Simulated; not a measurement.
# Sm2Cl4, PBE +U: a self-consistent calculation at fixed positions

Program: an electronic-structure code (development build), plane waves with its own PAW datasets. The cell is a known structure type with other elements put in, at an estimated volume. It was generated, and needn't be a real material.

## Input

Lengths are in Å, energies in eV and positions fractional. Keys for the starting density, mixing and convergence are left out.

```yaml
crystal:
  lattice:
    - [3.40544581, 3.40544581, 0.0]
    - [-3.40544581, 3.40544581, 0.0]
    - [0.0, 0.0, 6.81089163]
  atoms:
    - { symbol: Sm, position: [0.0, 0.0, 0.0], spin: 6.0 }
    - { symbol: Sm, position: [0.5, 0.5, 0.5], spin: 6.0 }
    - { symbol: Cl, position: [0.5, 0.0, 0.25] }
    - { symbol: Cl, position: [0.0, 0.5, 0.75] }
    - { symbol: Cl, position: [0.5, 0.0, 0.75] }
    - { symbol: Cl, position: [0.0, 0.5, 0.25] }
kpoints:
  mp_grid: { grid: [4, 4, 3], shift: [0.0, 0.0, 0.5] }
magnetization:
  spin_polarized: true
scf:
  occupations: { method: fermi_dirac, width: 0.017 }
hamiltonian:
  pseudopotentials: { kind: paw }
  xc: pbe
  hubbard:
    projectors: all-electron-ortho-atomic
    sites: [{ species: Sm, l: f, u_eff: 5.12 }]
basis:
  ecutwfc: 420
```

## Result

- Free energy: -20820.5992 eV per cell, -3470.0999 eV per atom (its zero depends on the PAW datasets)
- Energy extrapolated to zero smearing: -20820.5992 eV per cell
- Valence electrons: 60
- k-points at the start of the run: 12
- Spin: collinear
- Total spin moment of the cell: about 12.0 μB

Electrons near each atom are the smooth valence density's integral over a sphere (radii in Å: Sm 1.40, Cl 1.28). The spheres may overlap, only waves up to 11 Å⁻¹ are summed, and the values aren't ionic charges. The spin moments are the program's own, from other spheres that don't overlap.

| Atom | Electrons | Spin moment, μB |
|---|---|---|
| Sm 1 | 13.79 | 5.87 |
| Sm 2 | 13.79 | 5.87 |
| Cl 3 | 6.29 | -0.01 |
| Cl 4 | 6.29 | -0.01 |
| Cl 5 | 6.29 | -0.01 |
| Cl 6 | 6.29 | -0.01 |

Long-wave Fourier components of the smooth valence density, as the integral over the cell of the density times exp(-iG·r), in electrons:

| h k l | d, Å | Re | Im |
|---|---|---|---|
| 1 0 1 | 3.932 | 21.8 | 0.00 |
| 1 0 -1 | 3.932 | 21.8 | 0.00 |
| 0 1 1 | 3.932 | 21.8 | 0.00 |
| 0 1 -1 | 3.932 | 21.8 | 0.00 |
| 0 0 2 | 3.405 | 3.05 | 0.00 |
| 1 -1 0 | 3.405 | 3.05 | 0.00 |
| 1 1 0 | 3.405 | 3.05 | 0.00 |
| 1 1 2 | 2.408 | 23.6 | 0.00 |
| 1 1 -2 | 2.408 | 23.6 | 0.00 |
| 1 -1 2 | 2.408 | 23.6 | 0.00 |
| 1 -1 -2 | 2.408 | 23.6 | 0.00 |
| 2 0 0 | 2.408 | 23.6 | 0.00 |
| 0 2 0 | 2.408 | 23.6 | 0.00 |
| 0 1 3 | 2.054 | 11.1 | 0.00 |

This state isn't known to be the ground state. An open f shell has many self-consistent states, and a run often ends in a higher one.
